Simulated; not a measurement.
# Tl2Al2Sr3, PBE: a self-consistent calculation at fixed positions

Program: an electronic-structure code (development build), plane waves with its own PAW datasets. The cell is a known structure type with other elements put in, at an estimated volume. It was generated, and needn't be a real material.

## Input

Lengths are in Å, energies in eV and positions fractional. Keys for the starting density, mixing and convergence are left out.

```yaml
crystal:
  lattice:
    - [0.0, 0.0, 5.003173]
    - [4.51844, 0.0, 0.0]
    - [2.25922, 10.015961, -2.501587]
  atoms:
    - { symbol: Tl, position: [0.3584, 0.6416, 0.7168] }
    - { symbol: Tl, position: [0.6416, 0.3584, 0.2832] }
    - { symbol: Al, position: [0.4351, 0.0649, 0.8702] }
    - { symbol: Al, position: [0.5649, 0.9351, 0.1298] }
    - { symbol: Sr, position: [0.0, 0.5, 0.0] }
    - { symbol: Sr, position: [0.1832, 0.8168, 0.3664] }
    - { symbol: Sr, position: [0.8168, 0.1832, 0.6336] }
kpoints:
  mp_grid: { grid: [4, 4, 2], shift: [0.0, 0.0, 0.0] }
magnetization:
  spin_polarized: false
scf:
  occupations: { method: gaussian, width: 0.0722 }
  lower_state_search: "off"
hamiltonian:
  pseudopotentials: { kind: paw }
  xc: pbe
basis:
  ecutwfc: 420
```

## Result

- Free energy: -34597.7974 eV per cell, -4942.5425 eV per atom (its zero depends on the PAW datasets)
- Energy extrapolated to zero smearing: -34597.7939 eV per cell
- Valence electrons: 62
- k-points at the start of the run: 20
- Spin: not polarised

Electrons near each atom are the smooth valence density's integral over a sphere (radii in Å: Tl 1.40, Al 1.40, Sr 1.40). The spheres may overlap, only waves up to 11 Å⁻¹ are summed, and the values aren't ionic charges.

| Atom | Electrons |
|---|---|
| Tl 1 | 11.43 |
| Tl 2 | 11.43 |
| Al 3 | 2.01 |
| Al 4 | 2.01 |
| Sr 5 | 7.98 |
| Sr 6 | 8.00 |
| Sr 7 | 8.00 |

Long-wave Fourier components of the smooth valence density, as its integral over the cell times exp(-iG·r), in electrons:

| h k l | d, Å | Re | Im |
|---|---|---|---|
| 0 0 1 | 10.016 | -4.47 | 0.00 |
| 0 0 2 | 5.008 | -13.3 | 0.00 |
| 1 0 0 | 4.854 | -3.00 | 0.00 |
| 1 0 -1 | 4.854 | -3.00 | 0.00 |
| 0 1 0 | 4.408 | -10.6 | 0.00 |
| 0 1 1 | 4.408 | -10.6 | 0.00 |
| 1 0 -2 | 4.004 | 9.63 | 0.00 |
| 1 0 1 | 4.004 | 9.62 | 0.00 |
| 0 1 2 | 3.742 | -0.74 | 0.00 |
| 0 1 -1 | 3.742 | -0.74 | 0.00 |
| 1 1 0 | 3.353 | 19.2 | 0.00 |
| 1 -1 -1 | 3.353 | 19.2 | 0.00 |
| 0 0 3 | 3.339 | 21.6 | 0.00 |
| 1 1 -1 | 3.180 | -15.4 | 0.00 |

This state isn't known to be the ground state.
